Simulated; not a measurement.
# SrAs4Ir6, r2SCAN: a self-consistent calculation at fixed positions

Program: an electronic-structure code (development build), plane waves with its own PAW datasets. The cell is a known structure type with other elements put in, at an estimated volume. It was generated, and needn't be a real material.

## Input

Lengths are in Å, energies in eV and positions fractional. Keys for the starting density, mixing and convergence are left out.

```yaml
crystal:
  lattice:
    - [7.202452, 0.0, 0.0]
    - [-3.601226, 6.237509, 0.0]
    - [0.0, 0.0, 3.81688]
  atoms:
    - { symbol: Sr, position: [0.0, 0.0, 0.0] }
    - { symbol: As, position: [0.8095, 0.1905, 0.5] }
    - { symbol: As, position: [0.381, 0.1905, 0.5] }
    - { symbol: As, position: [0.8095, 0.619, 0.5] }
    - { symbol: Ir, position: [0.5347, 0.4653, 0.0] }
    - { symbol: Ir, position: [0.9306, 0.4653, 0.0] }
    - { symbol: Ir, position: [0.5347, 0.0694, 0.0] }
    - { symbol: As, position: [0.3333, 0.6667, 0.0] }
    - { symbol: Ir, position: [0.2022, 0.7978, 0.5] }
    - { symbol: Ir, position: [0.5956, 0.7978, 0.5] }
    - { symbol: Ir, position: [0.2022, 0.4044, 0.5] }
kpoints:
  mp_grid: { grid: [3, 3, 5], shift: [0.0, 0.0, 0.0] }
magnetization:
  spin_polarized: false
scf:
  occupations: { method: tetrahedron }
  lower_state_search: "off"
hamiltonian:
  pseudopotentials: { kind: paw }
  xc: r2scan
basis:
  ecutwfc: 500
```

## Result

- Free energy: -94708.6647 eV per cell, -8609.8786 eV per atom (its zero depends on the PAW datasets)
- Valence electrons: 172
- k-points at the start of the run: 12
- Spin: not polarised

Electrons near each atom are the smooth valence density's integral over a sphere (radii in Å: Sr 1.40, As 1.40, Ir 1.40). The spheres may overlap, only waves up to 11 Å⁻¹ are summed, and the values aren't ionic charges.

| Atom | Electrons |
|---|---|
| Sr 1 | 8.24 |
| As 2 | 14.61 |
| As 3 | 14.61 |
| As 4 | 14.61 |
| Ir 5 | 16.20 |
| Ir 6 | 16.20 |
| Ir 7 | 16.20 |
| As 8 | 14.92 |
| Ir 9 | 16.29 |
| Ir 10 | 16.29 |
| Ir 11 | 16.29 |

Long-wave Fourier components of the smooth valence density, as its integral over the cell times exp(-iG·r), in electrons:

| h k l | d, Å | Re | Im |
|---|---|---|---|
| 0 1 0 | 6.237 | -17.7 | 3.05 |
| 1 0 0 | 6.237 | -17.7 | -3.05 |
| 1 -1 0 | 6.237 | -17.7 | 3.04 |
| 0 0 1 | 3.817 | -17.1 | 0.00 |
| 1 1 0 | 3.601 | -5.68 | 0.00 |
| 1 -2 0 | 3.601 | -5.68 | 0.01 |
| 2 -1 0 | 3.601 | -5.68 | 0.01 |
| 0 1 1 | 3.256 | -8.98 | -2.11 |
| 0 1 -1 | 3.256 | -8.98 | -2.11 |
| 1 0 1 | 3.256 | -8.98 | 2.11 |
| 1 0 -1 | 3.256 | -8.98 | 2.11 |
| 1 -1 1 | 3.256 | -8.99 | -2.11 |
| 1 -1 -1 | 3.256 | -8.99 | -2.11 |
| 0 2 0 | 3.119 | -2.56 | -10.8 |

This state isn't known to be the ground state.
